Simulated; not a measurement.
# PdMo3N, revPBE: a self-consistent calculation at fixed positions

Program: an electronic-structure code (development build), plane waves with its own PAW datasets. The cell is a known structure type with other elements put in, at an estimated volume. It was generated, and needn't be a real material.

## Input

Lengths are in Å, energies in eV and positions fractional. Keys for the starting density, mixing and convergence are left out.

```yaml
crystal:
  lattice:
    - [4.138837, 0.0, 0.0]
    - [0.0, 4.138837, 0.0]
    - [0.0, 0.0, 4.138837]
  atoms:
    - { symbol: Pd, position: [0.0, 0.0, 0.0] }
    - { symbol: Mo, position: [0.0, 0.5, 0.5] }
    - { symbol: Mo, position: [0.5, 0.0, 0.5] }
    - { symbol: Mo, position: [0.5, 0.5, 0.0] }
    - { symbol: "N", position: [0.5, 0.5, 0.5] }
kpoints:
  mp_grid: { grid: [4, 4, 4], shift: [0.0, 0.0, 0.0] }
magnetization:
  spin_polarized: false
scf:
  occupations: { method: fermi_dirac }
  lower_state_search: "off"
hamiltonian:
  pseudopotentials: { kind: paw }
  xc: revpbe
basis:
  ecutwfc: 420
```

## Result

- Free energy: -22247.1984 eV per cell, -4449.4397 eV per atom (its zero depends on the PAW datasets)
- Energy extrapolated to zero smearing: -22247.1319 eV per cell
- Valence electrons: 65
- k-points at the start of the run: 10
- Spin: not polarised

Electrons near each atom are the smooth valence density's integral over a sphere (radii in Å: Pd 1.40, Mo 1.40, N 1.02). The spheres may overlap, only waves up to 11 Å⁻¹ are summed, and the values aren't ionic charges.

| Atom | Electrons |
|---|---|
| Pd 1 | 17.35 |
| Mo 2 | 12.82 |
| Mo 3 | 12.82 |
| Mo 4 | 12.82 |
| N 5 | 5.28 |

Long-wave Fourier components of the smooth valence density, as its integral over the cell times exp(-iG·r), in electrons:

| h k l | d, Å | Re | Im |
|---|---|---|---|
| 0 0 1 | 4.139 | 0.22 | 0.00 |
| 0 1 0 | 4.139 | 0.22 | 0.00 |
| 1 0 0 | 4.139 | 0.22 | 0.00 |
| 0 1 1 | 2.927 | 7.13 | 0.00 |
| 0 1 -1 | 2.927 | 7.13 | 0.00 |
| 1 0 1 | 2.927 | 7.13 | 0.00 |
| 1 0 -1 | 2.927 | 7.13 | 0.00 |
| 1 1 0 | 2.927 | 7.13 | 0.00 |
| 1 -1 0 | 2.927 | 7.13 | 0.00 |
| 1 1 1 | 2.390 | 23.9 | 0.00 |
| 1 1 -1 | 2.390 | 23.9 | 0.00 |
| 1 -1 1 | 2.390 | 23.9 | 0.00 |
| 1 -1 -1 | 2.390 | 23.9 | 0.00 |
| 0 0 2 | 2.069 | 23.8 | 0.00 |

This state isn't known to be the ground state.
